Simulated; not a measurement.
# Nd2Ta2O8, PBE: a self-consistent calculation at fixed positions

Program: an electronic-structure code (development build), plane waves with its own PAW datasets. The cell is disordered. It was generated, and needn't be a real material.

## Input

Lengths are in Å, energies in eV and positions fractional. Keys for the starting density, mixing and convergence are left out.

```yaml
crystal:
  lattice:
    - [6.02512, -0.217464, -0.279557]
    - [1.019163, 4.715391, -0.150704]
    - [-0.392858, 0.373197, 5.781908]
  atoms:
    - { symbol: Nd, position: [0.10515, 0.627939, 0.290583] }
    - { symbol: Nd, position: [0.758614, 0.463374, 0.666723] }
    - { symbol: Ta, position: [0.647192, 0.055482, 0.256347] }
    - { symbol: Ta, position: [0.196507, 0.112953, 0.968541] }
    - { symbol: O, position: [0.928467, 0.907345, 0.734623] }
    - { symbol: O, position: [0.527108, 0.606389, 0.274895] }
    - { symbol: O, position: [0.71293, 0.61897, 0.077617] }
    - { symbol: O, position: [0.234397, 0.429281, 0.68718] }
    - { symbol: O, position: [0.41057, 0.261671, 0.51399] }
    - { symbol: O, position: [0.261611, 0.636992, 0.906557] }
    - { symbol: O, position: [0.511627, 0.424617, 0.985619] }
    - { symbol: O, position: [0.484049, 0.003479, 0.725492] }
kpoints:
  mp_grid: { grid: [3, 4, 3], shift: [0.5, 0.0, 0.5] }
magnetization:
  spin_polarized: false
scf:
  occupations: { method: fermi_dirac }
  lower_state_search: "off"
hamiltonian:
  pseudopotentials: { kind: paw }
  xc: pbe
basis:
  ecutwfc: 420
```

## Result

- Free energy: -39045.1591 eV per cell, -3253.7633 eV per atom (its zero depends on the PAW datasets)
- Energy extrapolated to zero smearing: -39044.6001 eV per cell
- Valence electrons: 102
- k-points at the start of the run: 19
- Spin: not polarised

Electrons near each atom are the smooth valence density's integral over a sphere (radii in Å: Nd 1.40, Ta 1.40, O 0.95). The spheres may overlap, only waves up to 11 Å⁻¹ are summed, and the values aren't ionic charges.

| Atom | Electrons |
|---|---|
| Nd 1 | 11.60 |
| Nd 2 | 11.49 |
| Ta 3 | 10.84 |
| Ta 4 | 10.90 |
| O 5 | 5.46 |
| O 6 | 5.55 |
| O 7 | 5.54 |
| O 8 | 5.58 |
| O 9 | 5.55 |
| O 10 | 5.53 |
| O 11 | 5.56 |
| O 12 | 5.43 |

Long-wave Fourier components of the smooth valence density, as its integral over the cell times exp(-iG·r), in electrons:

| h k l | d, Å | Re | Im |
|---|---|---|---|
| 1 0 0 | 5.897 | -10.7 | -2.57 |
| 0 0 1 | 5.764 | 6.70 | 2.56 |
| 0 1 0 | 4.747 | -11.7 | -0.75 |
| 1 0 -1 | 4.396 | -4.43 | -10.7 |
| 1 1 0 | 4.074 | -2.89 | 9.83 |
| 1 0 1 | 3.893 | 4.20 | -2.35 |
| 0 1 1 | 3.736 | 10.7 | 3.60 |
| 0 1 -1 | 3.596 | -5.40 | 2.52 |
| 1 -1 0 | 3.409 | 3.66 | -8.12 |
| 1 1 -1 | 3.408 | -2.08 | -9.53 |
| 1 1 1 | 3.251 | 11.8 | -10.4 |
| 1 -1 -1 | 3.069 | 3.18 | -6.28 |
| 2 0 0 | 2.948 | -6.38 | -11.4 |
| 0 0 2 | 2.882 | -12.2 | -2.95 |

This state isn't known to be the ground state.
